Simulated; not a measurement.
# PbSbS4Li2, PBE: a self-consistent calculation at fixed positions

Program: an electronic-structure code (development build), plane waves with its own PAW datasets. The cell is a crystal's, with a point defect. It was generated, and needn't be a real material.

## Input

Lengths are in Å, energies in eV and positions fractional. Keys for the starting density, mixing and convergence are left out.

```yaml
crystal:
  lattice:
    - [-3.319786, 3.362052, 3.95106]
    - [3.11396, -3.341258, 3.76059]
    - [3.275084, 3.296557, -3.933583]
  atoms:
    - { symbol: Pb, position: [0.992598, 0.994018, 0.987401] }
    - { symbol: Sb, position: [0.496383, 0.506509, 0.994134] }
    - { symbol: S, position: [0.460637, 0.468225, 0.61812] }
    - { symbol: S, position: [0.540268, 0.150042, 0.010442] }
    - { symbol: Li, position: [0.859957, 0.86772, 0.400844] }
    - { symbol: S, position: [0.146037, 0.539677, 0.00088] }
    - { symbol: Li, position: [0.756898, 0.248557, 0.496828] }
    - { symbol: S, position: [0.252543, 0.738608, 0.498561] }
kpoints:
  mp_grid: { grid: [4, 4, 4], shift: [0.5, 0.0, 0.5] }
magnetization:
  spin_polarized: false
scf:
  occupations: { method: fermi_dirac }
  lower_state_search: "off"
hamiltonian:
  pseudopotentials: { kind: paw }
  xc: pbe
basis:
  ecutwfc: 420
```

## Result

- Free energy: -22406.1594 eV per cell, -2800.7699 eV per atom (its zero depends on the PAW datasets)
- Energy extrapolated to zero smearing: -22406.0994 eV per cell
- Valence electrons: 59
- k-points at the start of the run: 32
- Spin: not polarised

Electrons near each atom are the smooth valence density's integral over a sphere (radii in Å: Pb 1.40, Sb 1.40, S 1.32, Li 1.40). The spheres may overlap, only waves up to 11 Å⁻¹ are summed, and the values aren't ionic charges.

| Atom | Electrons |
|---|---|
| Pb 1 | 11.85 |
| Sb 2 | 13.85 |
| S 3 | 5.61 |
| S 4 | 5.46 |
| Li 5 | 3.06 |
| S 6 | 5.48 |
| Li 7 | 2.70 |
| S 8 | 5.19 |

Long-wave Fourier components of the smooth valence density, as its integral over the cell times exp(-iG·r), in electrons:

| h k l | d, Å | Re | Im |
|---|---|---|---|
| 1 0 -1 | 5.049 | -2.76 | 2.49 |
| 1 0 0 | 5.049 | -5.63 | -3.58 |
| 0 1 -1 | 5.025 | -2.10 | -0.85 |
| 0 1 0 | 4.790 | -5.87 | 1.39 |
| 1 -1 0 | 4.638 | 15.4 | 1.41 |
| 0 0 1 | 4.576 | 18.7 | 2.33 |
| 1 1 -1 | 3.852 | 8.80 | 0.75 |
| 1 -1 1 | 3.329 | 13.9 | 2.32 |
| 1 -1 -1 | 3.191 | 14.0 | -1.71 |
| 2 0 -1 | 3.027 | 20.8 | -8.09 |
| 1 1 -2 | 2.999 | 18.9 | 6.59 |
| 0 2 -1 | 2.903 | 19.6 | -8.36 |
| 1 1 0 | 2.897 | 20.0 | 7.73 |
| 2 -1 0 | 2.797 | -0.41 | 4.33 |

This state isn't known to be the ground state.
